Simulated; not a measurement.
# In4As4Ca2P, PBE with spin-orbit coupling: a self-consistent calculation at fixed positions

Program: an electronic-structure code (development build), plane waves with its own PAW datasets. The cell is a crystal's, with a point defect. It was generated, and needn't be a real material.

## Input

Lengths are in Å, energies in eV and positions fractional. Keys for the starting density, mixing and convergence are left out.

```yaml
crystal:
  lattice:
    - [4.25075, -0.035277, -0.112692]
    - [-2.155926, 3.742825, -0.033562]
    - [-0.481551, -0.443624, 18.34956]
  atoms:
    - { symbol: In, position: [0.336143, 0.647876, 0.1719] }
    - { symbol: In, position: [0.665997, 0.355058, 0.678488] }
    - { symbol: In, position: [0.353219, 0.709168, 0.324619] }
    - { symbol: In, position: [0.681905, 0.353114, 0.822893] }
    - { symbol: As, position: [0.300947, 0.615798, 0.607904] }
    - { symbol: As, position: [0.678838, 0.330109, 0.109556] }
    - { symbol: As, position: [0.36126, 0.673705, 0.900007] }
    - { symbol: As, position: [0.680299, 0.334921, 0.399142] }
    - { symbol: Ca, position: [0.016614, 0.973134, 0.010232] }
    - { symbol: Ca, position: [0.019912, 0.013932, 0.50024] }
    - { symbol: P, position: [0.672457, 0.4165, 0.263233] }
kpoints:
  mp_grid: { grid: [5, 5, 1], shift: [0.0, 0.5, 0.5] }
magnetization:
  noncollinear: true
  spin_orbit: true
scf:
  occupations: { method: methfessel_paxton, width: 0.0751 }
hamiltonian:
  pseudopotentials: { kind: paw_fr }
  xc: pbe
basis:
  ecutwfc: 420
```

## Result

- Free energy: -46216.4798 eV per cell, -4201.4982 eV per atom (its zero depends on the PAW datasets)
- Energy extrapolated to zero smearing: -46216.4799 eV per cell
- Valence electrons: 137
- k-points at the start of the run: 13
- Spin: spinor wavefunctions, with every site's spin moment under 0.01 μB

Electrons near each atom are the smooth valence density's integral over a sphere (radii in Å: In 1.40, As 1.40, Ca 1.40, P 1.39). The spheres may overlap, only waves up to 11 Å⁻¹ are summed, and the values aren't ionic charges.

| Atom | Electrons |
|---|---|
| In 1 | 11.53 |
| In 2 | 11.46 |
| In 3 | 11.54 |
| In 4 | 11.41 |
| As 5 | 14.06 |
| As 6 | 14.15 |
| As 7 | 13.99 |
| As 8 | 14.14 |
| Ca 9 | 8.38 |
| Ca 10 | 8.39 |
| P 11 | 4.50 |

Long-wave Fourier components of the smooth valence density, as its integral over the cell times exp(-iG·r), in electrons:

| h k l | d, Å | Re | Im |
|---|---|---|---|
| 0 0 1 | 18.314 | -0.12 | -5.33 |
| 0 0 2 | 9.157 | -0.49 | -1.35 |
| 0 0 3 | 6.105 | 0.49 | 0.88 |
| 0 0 4 | 4.579 | -37.2 | 1.37 |
| 0 1 0 | 3.721 | -32.8 | -1.29 |
| 1 -1 0 | 3.717 | -25.7 | -3.03 |
| 0 1 -1 | 3.682 | -0.98 | 6.46 |
| 0 0 5 | 3.663 | -2.13 | -1.94 |
| 1 -1 -1 | 3.659 | -0.58 | -3.03 |
| 1 0 0 | 3.659 | -26.9 | 2.78 |
| 1 0 -1 | 3.637 | -2.17 | -0.71 |
| 1 -1 1 | 3.627 | 1.08 | 3.54 |
| 0 1 1 | 3.613 | 3.80 | 0.82 |
| 1 0 1 | 3.541 | -2.61 | 2.42 |

This state isn't known to be the ground state.
